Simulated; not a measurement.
# BeSe, r2SCAN with spin-orbit coupling: a self-consistent calculation at fixed positions

Program: an electronic-structure code (development build), plane waves with its own PAW datasets. The cell is a known structure type with other elements put in, at an estimated volume. It was generated, and needn't be a real material.

## Input

Lengths are in Å, energies in eV and positions fractional. Keys for the starting density, mixing and convergence are left out.

```yaml
crystal:
  lattice:
    - [0.0, 2.568952, 2.568952]
    - [2.568952, 0.0, 2.568952]
    - [2.568952, 2.568952, 0.0]
  atoms:
    - { symbol: Be, position: [0.0, 0.0, 0.0] }
    - { symbol: Se, position: [0.25, 0.25, 0.25] }
kpoints:
  mp_grid: { grid: [6, 6, 6], shift: [0.0, 0.0, 0.0] }
magnetization:
  noncollinear: true
  spin_orbit: true
scf:
  occupations: { method: fermi_dirac }
hamiltonian:
  pseudopotentials: { kind: paw_fr }
  xc: r2scan
basis:
  ecutwfc: 500
```

## Result

- Free energy: -5570.0460 eV per cell, -2785.0230 eV per atom (its zero depends on the PAW datasets)
- Energy extrapolated to zero smearing: -5570.0460 eV per cell
- Valence electrons: 18
- k-points at the start of the run: 16
- Spin: spinor wavefunctions, with every site's spin moment under 0.01 μB

Electrons near each atom are the smooth valence density's integral over a sphere (radii in Å: Be 1.31, Se 1.40). The spheres may overlap, only waves up to 11 Å⁻¹ are summed, and the values aren't ionic charges.

| Atom | Electrons |
|---|---|
| Be 1 | 2.14 |
| Se 2 | 15.31 |

Long-wave Fourier components of the smooth valence density, as its integral over the cell times exp(-iG·r), in electrons:

| h k l | d, Å | Re | Im |
|---|---|---|---|
| 0 0 1 | 2.966 | 0.52 | -10.9 |
| 0 1 0 | 2.966 | 0.52 | -10.9 |
| 1 0 0 | 2.966 | 0.52 | -10.9 |
| 1 1 1 | 2.966 | 0.52 | 10.9 |
| 0 1 1 | 2.569 | -9.47 | 0.00 |
| 1 0 1 | 2.569 | -9.47 | 0.00 |
| 1 1 0 | 2.569 | -9.47 | 0.00 |
| 0 1 -1 | 1.817 | 6.99 | 0.00 |
| 1 0 -1 | 1.817 | 6.99 | 0.00 |
| 1 1 2 | 1.817 | 6.99 | 0.00 |
| 1 2 1 | 1.817 | 6.99 | 0.00 |
| 1 -1 0 | 1.817 | 6.99 | 0.00 |
| 2 1 1 | 1.817 | 6.99 | 0.00 |
| 0 1 2 | 1.549 | -0.11 | 5.77 |

This state isn't known to be the ground state.
